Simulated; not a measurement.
# Ba3As4Li4, a composed functional: a self-consistent calculation at fixed positions

Program: an electronic-structure code (development build), plane waves with its own PAW datasets. The cell is strained, with displaced atoms. It was generated, and needn't be a real material.

## Input

Lengths are in Å, energies in eV and positions fractional. Keys for the starting density, mixing and convergence are left out.

```yaml
crystal:
  lattice:
    - [-0.155978, 6.944879, 0.130173]
    - [4.560161, -0.102269, -0.042302]
    - [2.272438, 3.279373, -7.89557]
  atoms:
    - { symbol: Ba, position: [0.00342, 0.996536, 0.001242] }
    - { symbol: Ba, position: [0.634343, 0.13823, 0.736033] }
    - { symbol: Ba, position: [0.364154, 0.869064, 0.263905] }
    - { symbol: As, position: [0.66724, 0.499473, 0.997454] }
    - { symbol: As, position: [0.329568, 0.510698, 0.003019] }
    - { symbol: As, position: [0.21084, 0.206135, 0.574973] }
    - { symbol: As, position: [0.787978, 0.780781, 0.42565] }
    - { symbol: Li, position: [0.626788, 0.321523, 0.360874] }
    - { symbol: Li, position: [0.012503, 0.323359, 0.354145] }
    - { symbol: Li, position: [0.375505, 0.675728, 0.643844] }
    - { symbol: Li, position: [0.977443, 0.676365, 0.641884] }
kpoints:
  mp_grid: { grid: [3, 4, 3], shift: [0.5, 0.0, 0.0] }
magnetization:
  spin_polarized: false
scf:
  occupations: { method: fermi_dirac, width: 0.1243 }
  lower_state_search: "off"
hamiltonian:
  pseudopotentials: { kind: paw }
  xc: { exchange: r2scan, correlation: pbe }
basis:
  ecutwfc: 500
```

## Result

- Free energy: -38181.0444 eV per cell, -3471.0040 eV per atom (its zero depends on the PAW datasets)
- Energy extrapolated to zero smearing: -38181.0362 eV per cell
- Valence electrons: 102
- k-points at the start of the run: 19
- Spin: not polarised

Electrons near each atom are the smooth valence density's integral over a sphere (radii in Å: Ba 1.40, As 1.40, Li 1.40). The spheres may overlap, only waves up to 11 Å⁻¹ are summed, and the values aren't ionic charges.

| Atom | Electrons |
|---|---|
| Ba 1 | 7.40 |
| Ba 2 | 7.43 |
| Ba 3 | 7.42 |
| As 4 | 14.27 |
| As 5 | 14.28 |
| As 6 | 14.15 |
| As 7 | 14.17 |
| Li 8 | 2.70 |
| Li 9 | 2.70 |
| Li 10 | 2.68 |
| Li 11 | 2.71 |

Long-wave Fourier components of the smooth valence density, as its integral over the cell times exp(-iG·r), in electrons:

| h k l | d, Å | Re | Im |
|---|---|---|---|
| 0 0 1 | 7.935 | 2.97 | -0.04 |
| 1 0 0 | 6.441 | -7.73 | -0.14 |
| 1 0 1 | 6.273 | -8.91 | -0.63 |
| 0 1 1 | 4.399 | -8.91 | 0.94 |
| 0 1 0 | 4.360 | -9.42 | 0.97 |
| 1 0 -1 | 4.281 | -16.0 | -0.31 |
| 1 0 2 | 4.135 | -17.3 | -0.18 |
| 0 0 2 | 3.967 | 30.9 | -0.21 |
| 1 -1 0 | 3.888 | 26.6 | -0.95 |
| 1 1 1 | 3.733 | 27.8 | 0.80 |
| 1 -1 -1 | 3.540 | -3.26 | 0.98 |
| 0 1 2 | 3.481 | -31.1 | 0.44 |
| 2 0 1 | 3.468 | 17.4 | -0.38 |
| 1 -1 1 | 3.445 | -2.77 | 1.24 |

This state isn't known to be the ground state.
